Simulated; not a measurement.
# Br6Ru2, r2SCAN: a self-consistent calculation at fixed positions

Program: an electronic-structure code (development build), plane waves with its own PAW datasets. The cell is a slab in vacuum. It was generated, and needn't be a real material.

## Input

Lengths are in Å, energies in eV and positions fractional. Keys for the starting density, mixing and convergence are left out.

```yaml
crystal:
  lattice:
    - [6.353004, 0.0, 0.0]
    - [0.039129, 5.770476, 0.0]
    - [0.0, 0.0, 20.87451628]
  atoms:
    - { symbol: Br, position: [0.921154, 0.243616, 0.40719507] }
    - { symbol: Br, position: [0.22329, 0.749676, 0.41288566] }
    - { symbol: Br, position: [0.908814, 0.168559, 0.59018436] }
    - { symbol: Br, position: [0.735178, 0.717721, 0.51114351] }
    - { symbol: Br, position: [0.433035, 0.200545, 0.50917894] }
    - { symbol: Br, position: [0.279239, 0.673661, 0.58277811] }
    - { symbol: Ru, position: [0.58786, 0.93676, 0.58885938] }
    - { symbol: Ru, position: [0.597904, 0.43272, 0.59280494] }
kpoints:
  mp_grid: { grid: [3, 3, 1], shift: [0.5, 0.0, 0.0] }
magnetization:
  spin_polarized: false
scf:
  occupations: { method: fermi_dirac }
  lower_state_search: "off"
hamiltonian:
  pseudopotentials: { kind: paw }
  xc: r2scan
efield:
  axis: 3
  dipole_correction: true
basis:
  ecutwfc: 500
```

## Result

- Free energy: -28535.3258 eV per cell, -3566.9157 eV per atom (its zero depends on the PAW datasets)
- Energy extrapolated to zero smearing: -28535.1464 eV per cell
- Valence electrons: 74
- k-points at the start of the run: 5
- Spin: not polarised

Electrons near each atom are the smooth valence density's integral over a sphere (radii in Å: Br 1.40, Ru 1.40). The spheres may overlap, only waves up to 11 Å⁻¹ are summed, and the values aren't ionic charges.

| Atom | Electrons |
|---|---|
| Br 1 | 5.81 |
| Br 2 | 5.81 |
| Br 3 | 6.17 |
| Br 4 | 6.19 |
| Br 5 | 6.08 |
| Br 6 | 6.16 |
| Ru 7 | 15.23 |
| Ru 8 | 15.05 |

Long-wave Fourier components of the smooth valence density, as its integral over the cell times exp(-iG·r), in electrons:

| h k l | d, Å | Re | Im |
|---|---|---|---|
| 0 0 1 | 20.875 | -63.7 | 17.5 |
| 0 0 2 | 10.437 | 37.1 | -28.9 |
| 0 0 3 | 6.958 | -5.31 | 30.7 |
| 1 0 0 | 6.353 | -19.2 | 13.3 |
| 1 0 1 | 6.078 | 8.17 | -25.3 |
| 1 0 -1 | 6.078 | 25.7 | 2.60 |
| 0 1 0 | 5.771 | 1.07 | -0.10 |
| 0 1 1 | 5.562 | -0.90 | -0.33 |
| 0 1 -1 | 5.562 | -1.26 | -0.12 |
| 1 0 2 | 5.427 | 3.38 | 29.2 |
| 1 0 -2 | 5.427 | -25.3 | -16.4 |
| 0 0 4 | 5.219 | -19.8 | -23.3 |
| 0 1 2 | 5.050 | 0.85 | 0.99 |
| 0 1 -2 | 5.050 | 1.27 | 0.89 |

This state isn't known to be the ground state.
